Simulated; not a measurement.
# LaHg2, r2SCAN: a self-consistent calculation at fixed positions

Program: an electronic-structure code (development build), plane waves with its own PAW datasets. The cell is a known structure type with other elements put in, then strained and with its atoms displaced. It was generated, and needn't be a real material.

## Input

Lengths are in Å, energies in eV and positions fractional. Keys for the starting density, mixing and convergence are left out.

```yaml
crystal:
  lattice:
    - [2.593333, 4.29806, 0.0376]
    - [-2.446058, 4.213031, 0.079]
    - [-0.030395, 0.049424, 3.568356]
  atoms:
    - { symbol: La, position: [0.971261, 0.941972, 0.014897] }
    - { symbol: Hg, position: [0.288662, 0.389884, 0.521302] }
    - { symbol: Hg, position: [0.674773, 0.677636, 0.487388] }
kpoints:
  mp_grid: { grid: [4, 4, 5], shift: [0.5, 0.5, 0.5] }
magnetization:
  spin_polarized: false
scf:
  occupations: { method: methfessel_paxton, width: 0.0568 }
  lower_state_search: "off"
hamiltonian:
  pseudopotentials: { kind: paw }
  xc: r2scan
basis:
  ecutwfc: 500
```

## Result

- Free energy: -33921.1653 eV per cell, -11307.0551 eV per atom (its zero depends on the PAW datasets)
- Energy extrapolated to zero smearing: -33921.1648 eV per cell
- Valence electrons: 51
- k-points at the start of the run: 40
- Spin: not polarised

Electrons near each atom are the smooth valence density's integral over a sphere (radii in Å: La 1.40, Hg 1.40). The spheres may overlap, only waves up to 11 Å⁻¹ are summed, and the values aren't ionic charges.

| Atom | Electrons |
|---|---|
| La 1 | 8.28 |
| Hg 2 | 18.78 |
| Hg 3 | 18.78 |

Long-wave Fourier components of the smooth valence density, as its integral over the cell times exp(-iG·r), in electrons:

| h k l | d, Å | Re | Im |
|---|---|---|---|
| 1 0 0 | 4.401 | -4.65 | -0.09 |
| 0 1 0 | 4.269 | -13.0 | 6.39 |
| 1 1 0 | 4.252 | -10.8 | 4.91 |
| 0 0 1 | 3.567 | -23.1 | 0.28 |
| 0 1 1 | 2.777 | 19.1 | -2.98 |
| 1 0 -1 | 2.772 | 8.98 | 1.73 |
| 1 1 1 | 2.771 | 12.9 | 0.22 |
| 1 0 1 | 2.770 | 13.8 | 1.20 |
| 0 1 -1 | 2.699 | 14.7 | -0.82 |
| 1 1 -1 | 2.696 | 16.3 | 0.91 |
| 1 -1 0 | 2.518 | 21.7 | 5.94 |
| 2 1 0 | 2.508 | 22.6 | 2.20 |
| 1 2 0 | 2.435 | 20.6 | -4.13 |
| 2 0 0 | 2.200 | -11.2 | -2.36 |

This state isn't known to be the ground state.
